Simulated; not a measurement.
# LaTe2Co2, PBEsol with spin-orbit coupling: a self-consistent calculation at fixed positions

Program: an electronic-structure code (development build), plane waves with its own PAW datasets. The cell is a known structure type with other elements put in, at an estimated volume. It was generated, and needn't be a real material.

## Input

Lengths are in Å, energies in eV and positions fractional. Keys for the starting density, mixing and convergence are left out.

```yaml
crystal:
  lattice:
    - [0.0, 4.489163, 0.0]
    - [4.489163, 0.0, 0.0]
    - [2.244582, 2.244582, -5.631006]
  atoms:
    - { symbol: La, position: [0.0, 0.0, 0.0] }
    - { symbol: Te, position: [0.38, 0.38, 0.24] }
    - { symbol: Te, position: [0.62, 0.62, 0.76] }
    - { symbol: Co, position: [0.75, 0.25, 0.5] }
    - { symbol: Co, position: [0.25, 0.75, 0.5] }
kpoints:
  mp_grid: { grid: [4, 4, 3], shift: [0.0, 0.0, 0.0] }
magnetization:
  noncollinear: true
  spin_orbit: true
scf:
  occupations: { method: cold, width: 0.0649 }
hamiltonian:
  pseudopotentials: { kind: paw_fr }
  xc: pbesol
basis:
  ecutwfc: 420
```

## Result

- Free energy: -30161.9648 eV per cell, -6032.3930 eV per atom (its zero depends on the PAW datasets)
- Energy extrapolated to zero smearing: -30161.9648 eV per cell
- Valence electrons: 77
- k-points at the start of the run: 17
- Spin: spinor wavefunctions, with every site's spin moment under 0.01 μB

Electrons near each atom are the smooth valence density's integral over a sphere (radii in Å: La 1.40, Te 1.40, Co 1.39). The spheres may overlap, only waves up to 11 Å⁻¹ are summed, and the values aren't ionic charges.

| Atom | Electrons |
|---|---|
| La 1 | 8.13 |
| Te 2 | 14.26 |
| Te 3 | 14.26 |
| Co 4 | 16.45 |
| Co 5 | 16.45 |

Long-wave Fourier components of the smooth valence density, as its integral over the cell times exp(-iG·r), in electrons:

| h k l | d, Å | Re | Im |
|---|---|---|---|
| 0 0 1 | 5.631 | -21.5 | 0.00 |
| 0 1 0 | 4.170 | -11.0 | 0.00 |
| 0 1 1 | 4.170 | -11.0 | 0.00 |
| 1 0 0 | 4.170 | -11.0 | 0.00 |
| 1 0 1 | 4.170 | -11.0 | 0.00 |
| 1 -1 0 | 3.174 | -2.02 | 0.00 |
| 1 1 1 | 3.174 | -2.02 | 0.00 |
| 0 1 2 | 2.880 | 15.1 | 0.00 |
| 0 1 -1 | 2.880 | 15.1 | 0.00 |
| 1 0 2 | 2.880 | 15.1 | 0.00 |
| 1 0 -1 | 2.880 | 15.1 | 0.00 |
| 0 0 2 | 2.816 | 10.3 | 0.00 |
| 1 1 0 | 2.765 | 28.6 | 0.00 |
| 1 1 2 | 2.765 | 28.6 | 0.00 |

A later search on this cell and these settings reached a lower state, so the state above isn't the ground state.
